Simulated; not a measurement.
# GeCr3, r2SCAN +U: a self-consistent calculation at fixed positions

Program: an electronic-structure code (development build), plane waves with its own PAW datasets. The cell is a known structure type with other elements put in, at an estimated volume. It was generated, and needn't be a real material.

## Input

Lengths are in Å, energies in eV and positions fractional. Keys for the starting density, mixing and convergence are left out.

```yaml
crystal:
  lattice:
    - [3.72481086, 0.0, 0.0]
    - [0.0, 3.72481086, 0.0]
    - [0.0, 0.0, 3.72481086]
  atoms:
    - { symbol: Ge, position: [0.0, 0.0, 0.0] }
    - { symbol: Cr, position: [0.0, 0.5, 0.5] }
    - { symbol: Cr, position: [0.5, 0.0, 0.5] }
    - { symbol: Cr, position: [0.5, 0.5, 0.0] }
kpoints:
  mp_grid: { grid: [5, 5, 5], shift: [0.5, 0.5, 0.5] }
magnetization:
  spin_polarized: false
scf:
  occupations: { method: fermi_dirac }
  lower_state_search: "off"
hamiltonian:
  pseudopotentials: { kind: paw }
  xc: r2scan
  hubbard:
    projectors: all-electron-ortho-atomic
    sites: [{ species: Cr, l: d, u_eff: 3.89 }]
basis:
  ecutwfc: 500
```

## Result

- Free energy: -14437.1053 eV per cell, -3609.2763 eV per atom (its zero depends on the PAW datasets)
- Energy extrapolated to zero smearing: -14437.0674 eV per cell
- Valence electrons: 56
- k-points at the start of the run: 10
- Spin: not polarised

Electrons near each atom are the smooth valence density's integral over a sphere (radii in Å: Ge 1.40, Cr 1.40). The spheres may overlap, only waves up to 11 Å⁻¹ are summed, and the values aren't ionic charges.

| Atom | Electrons |
|---|---|
| Ge 1 | 13.49 |
| Cr 2 | 13.63 |
| Cr 3 | 13.63 |
| Cr 4 | 13.63 |

Eigenvalues of the Hubbard occupation matrices (for one spin):

- Cr 2 3d: 0.21 0.26 0.66 0.66 0.80
- Cr 3 3d: 0.21 0.26 0.66 0.66 0.80
- Cr 4 3d: 0.21 0.26 0.66 0.66 0.80

Long-wave Fourier components of the smooth valence density, as its integral over the cell times exp(-iG·r), in electrons:

| h k l | d, Å | Re | Im |
|---|---|---|---|
| 0 0 1 | 3.725 | 0.13 | 0.00 |
| 0 1 0 | 3.725 | 0.13 | 0.00 |
| 1 0 0 | 3.725 | 0.13 | 0.00 |
| 0 1 1 | 2.634 | 0.43 | 0.00 |
| 0 1 -1 | 2.634 | 0.43 | 0.00 |
| 1 0 1 | 2.634 | 0.43 | 0.00 |
| 1 0 -1 | 2.634 | 0.43 | 0.00 |
| 1 1 0 | 2.634 | 0.43 | 0.00 |
| 1 -1 0 | 2.634 | 0.43 | 0.00 |
| 1 1 1 | 2.151 | 28.9 | 0.00 |
| 1 1 -1 | 2.151 | 28.9 | 0.00 |
| 1 -1 1 | 2.151 | 28.9 | 0.00 |
| 1 -1 -1 | 2.151 | 28.9 | 0.00 |
| 0 0 2 | 1.862 | 25.0 | 0.00 |

This state isn't known to be the ground state.
